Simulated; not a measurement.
# Ni4Dy2, a composed functional: a self-consistent calculation at fixed positions

Program: an electronic-structure code (development build), plane waves with its own PAW datasets. The cell is a known structure type with other elements put in, at an estimated volume. It was generated, and needn't be a real material.

## Input

Lengths are in Å, energies in eV and positions fractional. Keys for the starting density, mixing and convergence are left out.

```yaml
crystal:
  lattice:
    - [0.0, 3.707362, 3.707362]
    - [3.707362, 0.0, 3.707362]
    - [3.707362, 3.707362, 0.0]
  atoms:
    - { symbol: Ni, position: [0.625, 0.625, 0.625] }
    - { symbol: Ni, position: [0.125, 0.625, 0.625] }
    - { symbol: Ni, position: [0.625, 0.625, 0.125] }
    - { symbol: Ni, position: [0.625, 0.125, 0.625] }
    - { symbol: Dy, position: [0.0, 0.0, 0.0] }
    - { symbol: Dy, position: [0.25, 0.25, 0.25] }
kpoints:
  mp_grid: { grid: [4, 4, 4], shift: [0.0, 0.0, 0.0] }
magnetization:
  spin_polarized: false
scf:
  occupations: { method: fermi_dirac }
  lower_state_search: "off"
hamiltonian:
  pseudopotentials: { kind: paw }
  xc:
    exchange: { pbe: { weight: 1.0, kappa: 1.144, mu: 0.2542 } }
    correlation: lyp
basis:
  ecutwfc: 420
```

## Result

- Free energy: -44720.2175 eV per cell, -7453.3696 eV per atom (its zero depends on the PAW datasets)
- Energy extrapolated to zero smearing: -44719.3696 eV per cell
- Valence electrons: 112
- k-points at the start of the run: 8
- Spin: not polarised

Electrons near each atom are the smooth valence density's integral over a sphere (radii in Å: Ni 1.38, Dy 1.40). The spheres may overlap, only waves up to 11 Å⁻¹ are summed, and the values aren't ionic charges.

| Atom | Electrons |
|---|---|
| Ni 1 | 17.52 |
| Ni 2 | 17.52 |
| Ni 3 | 17.52 |
| Ni 4 | 17.52 |
| Dy 5 | 18.02 |
| Dy 6 | 18.02 |

Long-wave Fourier components of the smooth valence density, as its integral over the cell times exp(-iG·r), in electrons:

| h k l | d, Å | Re | Im |
|---|---|---|---|
| 0 0 1 | 4.281 | -6.54 | 6.54 |
| 0 1 0 | 4.281 | -6.54 | 6.54 |
| 1 0 0 | 4.281 | -6.54 | 6.54 |
| 1 1 1 | 4.281 | -6.54 | -6.54 |
| 0 1 -1 | 2.622 | 22.8 | 0.00 |
| 1 0 -1 | 2.622 | 22.8 | 0.00 |
| 1 1 2 | 2.622 | 22.8 | 0.00 |
| 1 2 1 | 2.622 | 22.8 | 0.00 |
| 1 -1 0 | 2.622 | 22.8 | 0.00 |
| 2 1 1 | 2.622 | 22.8 | 0.00 |
| 0 1 2 | 2.236 | 26.1 | 26.1 |
| 0 2 1 | 2.236 | 26.1 | 26.1 |
| 1 0 2 | 2.236 | 26.1 | 26.1 |
| 1 1 -1 | 2.236 | 26.1 | -26.1 |

A later search on this cell and these settings reached a state 24 meV per atom lower, so the state above isn't the ground state.
